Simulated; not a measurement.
# Zn8Cl4N4, r2SCAN: a self-consistent calculation at fixed positions

Program: an electronic-structure code (development build), plane waves with its own PAW datasets. The cell is strained, with displaced atoms. It was generated, and needn't be a real material.

## Input

Lengths are in Å, energies in eV and positions fractional. Keys for the starting density, mixing and convergence are left out.

```yaml
crystal:
  lattice:
    - [6.077771, -0.043539, 0.046781]
    - [-0.052457, 7.398635, -0.014476]
    - [0.045279, -0.01163, 5.980712]
  atoms:
    - { symbol: Zn, position: [0.378937, 0.329932, 0.663368] }
    - { symbol: Zn, position: [0.636756, 0.686831, 0.167349] }
    - { symbol: Zn, position: [0.114058, 0.831593, 0.1644] }
    - { symbol: Zn, position: [0.895553, 0.172291, 0.680546] }
    - { symbol: Zn, position: [0.044971, 0.432929, 0.331251] }
    - { symbol: Zn, position: [0.966284, 0.561169, 0.821773] }
    - { symbol: Zn, position: [0.466382, 0.941976, 0.820535] }
    - { symbol: Zn, position: [0.525821, 0.054028, 0.332724] }
    - { symbol: Cl, position: [0.571208, 0.61562, 0.629851] }
    - { symbol: Cl, position: [0.424012, 0.372289, 0.116285] }
    - { symbol: Cl, position: [0.914581, 0.135377, 0.146766] }
    - { symbol: Cl, position: [0.079628, 0.868851, 0.608661] }
    - { symbol: "N", position: [0.064729, 0.367024, 0.637785] }
    - { symbol: "N", position: [0.920986, 0.627767, 0.124804] }
    - { symbol: "N", position: [0.417428, 0.875032, 0.136768] }
    - { symbol: "N", position: [0.586707, 0.132167, 0.615861] }
kpoints:
  mp_grid: { grid: [3, 3, 3], shift: [0.5, 0.5, 0.0] }
magnetization:
  spin_polarized: false
scf:
  occupations: { method: gaussian, width: 0.014 }
  lower_state_search: "off"
hamiltonian:
  pseudopotentials: { kind: paw }
  xc: r2scan
basis:
  ecutwfc: 500
```

## Result

- Free energy: -32488.1800 eV per cell, -2030.5113 eV per atom (its zero depends on the PAW datasets)
- Energy extrapolated to zero smearing: -32488.1800 eV per cell
- Valence electrons: 144
- k-points at the start of the run: 14
- Spin: not polarised

Electrons near each atom are the smooth valence density's integral over a sphere (radii in Å: Zn 1.40, Cl 1.28, N 1.02). The spheres may overlap, only waves up to 11 Å⁻¹ are summed, and the values aren't ionic charges.

| Atom | Electrons |
|---|---|
| Zn 1 | 11.55 |
| Zn 2 | 11.74 |
| Zn 3 | 11.69 |
| Zn 4 | 11.83 |
| Zn 5 | 11.44 |
| Zn 6 | 11.64 |
| Zn 7 | 11.40 |
| Zn 8 | 11.82 |
| Cl 9 | 6.24 |
| Cl 10 | 6.22 |
| Cl 11 | 6.24 |
| Cl 12 | 6.23 |
| N 13 | 5.07 |
| N 14 | 5.01 |
| N 15 | 4.98 |
| N 16 | 4.96 |

Long-wave Fourier components of the smooth valence density, as its integral over the cell times exp(-iG·r), in electrons:

| h k l | d, Å | Re | Im |
|---|---|---|---|
| 0 1 0 | 7.398 | 0.84 | -0.49 |
| 1 0 0 | 6.077 | 1.51 | -0.51 |
| 0 0 1 | 5.980 | -1.37 | 0.22 |
| 1 -1 0 | 4.729 | -19.2 | 0.42 |
| 1 1 0 | 4.663 | -22.2 | -0.55 |
| 0 1 -1 | 4.659 | -17.0 | 24.7 |
| 0 1 1 | 4.642 | 16.3 | 20.1 |
| 1 0 1 | 4.295 | 1.01 | 1.65 |
| 1 0 -1 | 4.230 | 0.31 | 1.52 |
| 1 -1 1 | 3.735 | -3.19 | -9.50 |
| 0 2 0 | 3.699 | 3.98 | 2.34 |
| 1 1 1 | 3.694 | -2.57 | -6.64 |
| 1 -1 -1 | 3.684 | 4.20 | -8.48 |
| 1 1 -1 | 3.661 | 2.33 | -9.41 |

This state isn't known to be the ground state.
